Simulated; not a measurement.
# MgPtTeSn, a composed functional: a self-consistent calculation at fixed positions

Program: an electronic-structure code (development build), plane waves with its own PAW datasets. The cell is a known structure type with other elements put in, then strained and with its atoms displaced. It was generated, and needn't be a real material.

## Input

Lengths are in Å, energies in eV and positions fractional. Keys for the starting density, mixing and convergence are left out.

```yaml
crystal:
  lattice:
    - [-0.024129, 3.453671, 3.432463]
    - [3.545635, -0.035631, 3.443964]
    - [3.567179, 3.486717, -0.057175]
  atoms:
    - { symbol: Mg, position: [0.48772, 0.454729, 0.503181] }
    - { symbol: Pt, position: [0.217455, 0.323726, 0.248445] }
    - { symbol: Te, position: [0.781181, 0.750272, 0.750742] }
    - { symbol: Sn, position: [0.009325, 0.038424, 0.946192] }
kpoints:
  mp_grid: { grid: [5, 5, 5], shift: [0.5, 0.0, 0.5] }
magnetization:
  spin_polarized: false
scf:
  occupations: { method: fermi_dirac }
  lower_state_search: "off"
hamiltonian:
  pseudopotentials: { kind: paw }
  xc: { exchange: r2scan, correlation: pbesol }
basis:
  ecutwfc: 500
```

## Result

- Free energy: -27530.4356 eV per cell, -6882.6089 eV per atom (its zero depends on the PAW datasets)
- Energy extrapolated to zero smearing: -27530.4202 eV per cell
- Valence electrons: 58
- k-points at the start of the run: 63
- Spin: not polarised

Electrons near each atom are the smooth valence density's integral over a sphere (radii in Å: Mg 1.40, Pt 1.40, Te 1.40, Sn 1.40). The spheres may overlap, only waves up to 11 Å⁻¹ are summed, and the values aren't ionic charges.

| Atom | Electrons |
|---|---|
| Mg 1 | 8.88 |
| Pt 2 | 16.99 |
| Te 3 | 14.22 |
| Sn 4 | 12.21 |

Long-wave Fourier components of the smooth valence density, as its integral over the cell times exp(-iG·r), in electrons:

| h k l | d, Å | Re | Im |
|---|---|---|---|
| 0 0 1 | 4.093 | 1.75 | 1.48 |
| 0 1 0 | 4.060 | -3.90 | -5.22 |
| 1 0 0 | 4.040 | 7.15 | -3.14 |
| 1 1 1 | 4.004 | 3.61 | -0.55 |
| 0 1 1 | 3.568 | -5.57 | 8.55 |
| 1 0 1 | 3.487 | -6.29 | 2.47 |
| 1 1 0 | 3.466 | -6.64 | 5.27 |
| 1 0 -1 | 2.502 | 29.2 | -1.73 |
| 1 -1 0 | 2.495 | 27.7 | 3.90 |
| 1 1 2 | 2.493 | 28.8 | 0.77 |
| 0 1 -1 | 2.483 | 27.5 | -5.74 |
| 1 2 1 | 2.470 | 26.0 | -4.90 |
| 2 1 1 | 2.434 | 28.1 | -0.90 |
| 0 1 2 | 2.153 | 2.56 | 0.86 |

This state isn't known to be the ground state.
